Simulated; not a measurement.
# SnLuPd2, PBE: a self-consistent calculation at fixed positions

Program: an electronic-structure code (development build), plane waves with its own PAW datasets. The cell is strained, with displaced atoms. It was generated, and needn't be a real material.

## Input

Lengths are in Å, energies in eV and positions fractional. Keys for the starting density, mixing and convergence are left out.

```yaml
crystal:
  lattice:
    - [-0.009266, 3.385094, 3.360429]
    - [3.312731, 0.001444, 3.349719]
    - [3.248566, 3.310219, 0.065608]
  atoms:
    - { symbol: Sn, position: [0.496525, 0.507454, 0.526573] }
    - { symbol: Lu, position: [0.994036, 0.005473, 0.023832] }
    - { symbol: Pd, position: [0.265944, 0.250619, 0.257093], spin: 1, spin_axis: [1.0, 0.0, 0.0] }
    - { symbol: Pd, position: [0.72, 0.811441, 0.688009], spin: 1, spin_axis: [1.0, 0.0, 0.0] }
kpoints:
  mp_grid: { grid: [5, 5, 5], shift: [0.0, 0.5, 0.5] }
magnetization:
  noncollinear: true
  spin_orbit: false
  spin_spiral: { q: [0.0, 0.0, 0.0] }
scf:
  occupations: { method: fermi_dirac }
hamiltonian:
  pseudopotentials: { kind: paw }
  xc: pbe
basis:
  ecutwfc: 420
```

## Result

- Free energy: -34705.3075 eV per cell, -8676.3269 eV per atom (its zero depends on the PAW datasets)
- Energy extrapolated to zero smearing: -34705.2787 eV per cell
- Valence electrons: 75
- k-points at the start of the run: 63
- Spin: spinor wavefunctions, with every site's spin moment under 0.01 μB

Electrons near each atom are the smooth valence density's integral over a sphere (radii in Å: Sn 1.40, Lu 1.40, Pd 1.40). The spheres may overlap, only waves up to 11 Å⁻¹ are summed, and the values aren't ionic charges.

| Atom | Electrons |
|---|---|
| Sn 1 | 12.38 |
| Lu 2 | 23.08 |
| Pd 3 | 17.41 |
| Pd 4 | 17.48 |

Long-wave Fourier components of the smooth valence density, as its integral over the cell times exp(-iG·r), in electrons:

| h k l | d, Å | Re | Im |
|---|---|---|---|
| 1 0 0 | 3.866 | 5.69 | 0.33 |
| 1 1 1 | 3.853 | 14.3 | -0.87 |
| 0 1 0 | 3.851 | 14.8 | -1.22 |
| 0 0 1 | 3.752 | 3.75 | -2.30 |
| 1 0 1 | 3.346 | 3.87 | -8.46 |
| 1 1 0 | 3.321 | 2.18 | 3.64 |
| 0 1 1 | 3.284 | 1.38 | -4.64 |
| 2 1 1 | 2.385 | 38.7 | -1.51 |
| 1 -1 0 | 2.370 | 38.0 | 5.65 |
| 1 2 1 | 2.355 | 38.6 | -7.30 |
| 0 1 -1 | 2.330 | 36.1 | -3.60 |
| 1 1 2 | 2.318 | 35.9 | -3.13 |
| 1 0 -1 | 2.316 | 38.0 | 1.51 |
| 2 0 1 | 2.035 | 14.6 | 1.60 |

This state isn't known to be the ground state.
